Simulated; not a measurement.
# BaCd, r2SCAN: a self-consistent calculation at fixed positions

Program: an electronic-structure code (development build), plane waves with its own PAW datasets. The cell is a known structure type with other elements put in, at an estimated volume. It was generated, and needn't be a real material.

## Input

Lengths are in Å, energies in eV and positions fractional. Keys for the starting density, mixing and convergence are left out.

```yaml
crystal:
  lattice:
    - [3.881603, 0.0, 0.0]
    - [0.0, 3.881603, 0.0]
    - [0.0, 0.0, 3.881603]
  atoms:
    - { symbol: Ba, position: [0.5, 0.5, 0.5] }
    - { symbol: Cd, position: [0.0, 0.0, 0.0] }
kpoints:
  mp_grid: { grid: [5, 5, 5], shift: [0.5, 0.5, 0.5] }
magnetization:
  spin_polarized: false
scf:
  occupations: { method: fermi_dirac, width: 0.1161 }
  lower_state_search: "off"
hamiltonian:
  pseudopotentials: { kind: paw }
  xc: r2scan
basis:
  ecutwfc: 500
```

## Result

- Free energy: -14232.9239 eV per cell, -7116.4620 eV per atom (its zero depends on the PAW datasets)
- Energy extrapolated to zero smearing: -14232.8906 eV per cell
- Valence electrons: 30
- k-points at the start of the run: 10
- Spin: not polarised

Electrons near each atom are the smooth valence density's integral over a sphere (radii in Å: Ba 1.40, Cd 1.40). The spheres may overlap, only waves up to 11 Å⁻¹ are summed, and the values aren't ionic charges.

| Atom | Electrons |
|---|---|
| Ba 1 | 7.46 |
| Cd 2 | 18.85 |

Long-wave Fourier components of the smooth valence density, as its integral over the cell times exp(-iG·r), in electrons:

| h k l | d, Å | Re | Im |
|---|---|---|---|
| 0 0 1 | 3.882 | 10.6 | 0.00 |
| 0 1 0 | 3.882 | 10.6 | 0.00 |
| 1 0 0 | 3.882 | 10.6 | 0.00 |
| 0 1 1 | 2.745 | 15.4 | 0.00 |
| 0 1 -1 | 2.745 | 15.4 | 0.00 |
| 1 0 1 | 2.745 | 15.4 | 0.00 |
| 1 0 -1 | 2.745 | 15.4 | 0.00 |
| 1 1 0 | 2.745 | 15.4 | 0.00 |
| 1 -1 0 | 2.745 | 15.4 | 0.00 |
| 1 1 1 | 2.241 | 8.77 | 0.00 |
| 1 1 -1 | 2.241 | 8.77 | 0.00 |
| 1 -1 1 | 2.241 | 8.77 | 0.00 |
| 1 -1 -1 | 2.241 | 8.77 | 0.00 |
| 0 0 2 | 1.941 | 9.63 | 0.00 |

This state isn't known to be the ground state.
